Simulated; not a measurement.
# Lu2Ni4, a composed functional: a self-consistent calculation at fixed positions

Program: an electronic-structure code (development build), plane waves with its own PAW datasets. The cell matches entry 1522270 of the Crystallography Open Database, at 1.040 times its volume per atom.

## Input

Lengths are in Å, energies in eV and positions fractional. Keys for the starting density, mixing and convergence are left out.

```yaml
crystal:
  lattice:
    - [0.0, 3.588686, 3.588686]
    - [3.588686, 0.0, 3.588686]
    - [3.588686, 3.588686, 0.0]
  atoms:
    - { symbol: Lu, position: [0.0, 0.0, 0.0] }
    - { symbol: Lu, position: [0.25, 0.25, 0.25] }
    - { symbol: Ni, position: [0.625, 0.625, 0.625] }
    - { symbol: Ni, position: [0.125, 0.625, 0.625] }
    - { symbol: Ni, position: [0.625, 0.625, 0.125] }
    - { symbol: Ni, position: [0.625, 0.125, 0.625] }
kpoints:
  mp_grid: { grid: [3, 3, 3], shift: [0, 0, 0] }
magnetization:
  spin_polarized: false
scf:
  occupations: { method: fermi_dirac, width: 0.0526 }
hamiltonian:
  pseudopotentials: { kind: paw }
  xc:
    exchange: pbe
    correlation: pbe
    exx: { coeff: 0.401, omega: 0.309 }
basis:
  ecutwfc: 420
```

## Result

The hybrid ran on the mesh above. Its free energy and density were then corrected to a 4×4×4 mesh, by adding the change that a PBE run showed between the two meshes.

- Free energy: -52812.4314 eV per cell, -8802.0719 eV per atom (its zero depends on the PAW datasets)
- Valence electrons: 122
- k-points at the start of the run: 4
- Spin: not polarised

Electrons near each atom are the smooth valence density's integral over a sphere (radii in Å: Lu 1.40, Ni 1.38). The spheres may overlap, only waves up to 11 Å⁻¹ are summed, and the values aren't ionic charges.

| Atom | Electrons |
|---|---|
| Lu 1 | 22.88 |
| Lu 2 | 22.88 |
| Ni 3 | 17.82 |
| Ni 4 | 17.82 |
| Ni 5 | 17.82 |
| Ni 6 | 17.82 |

Long-wave Fourier components of the smooth valence density, as its integral over the cell times exp(-iG·r), in electrons:

| h k l | d, Å | Re | Im |
|---|---|---|---|
| 0 0 1 | 4.144 | -1.96 | 1.96 |
| 0 1 0 | 4.144 | -1.96 | 1.96 |
| 1 0 0 | 4.144 | -1.96 | 1.96 |
| 1 1 1 | 4.144 | -1.96 | -1.96 |
| 0 1 -1 | 2.538 | 30.7 | 0.00 |
| 1 0 -1 | 2.538 | 30.7 | 0.00 |
| 1 1 2 | 2.538 | 30.7 | 0.00 |
| 1 2 1 | 2.538 | 30.7 | 0.00 |
| 1 -1 0 | 2.538 | 30.7 | 0.00 |
| 2 1 1 | 2.538 | 30.7 | 0.00 |
| 0 1 2 | 2.164 | 29.5 | 29.5 |
| 0 2 1 | 2.164 | 29.5 | 29.5 |
| 1 0 2 | 2.164 | 29.5 | 29.5 |
| 1 1 -1 | 2.164 | 29.5 | -29.5 |

This state isn't known to be the ground state.
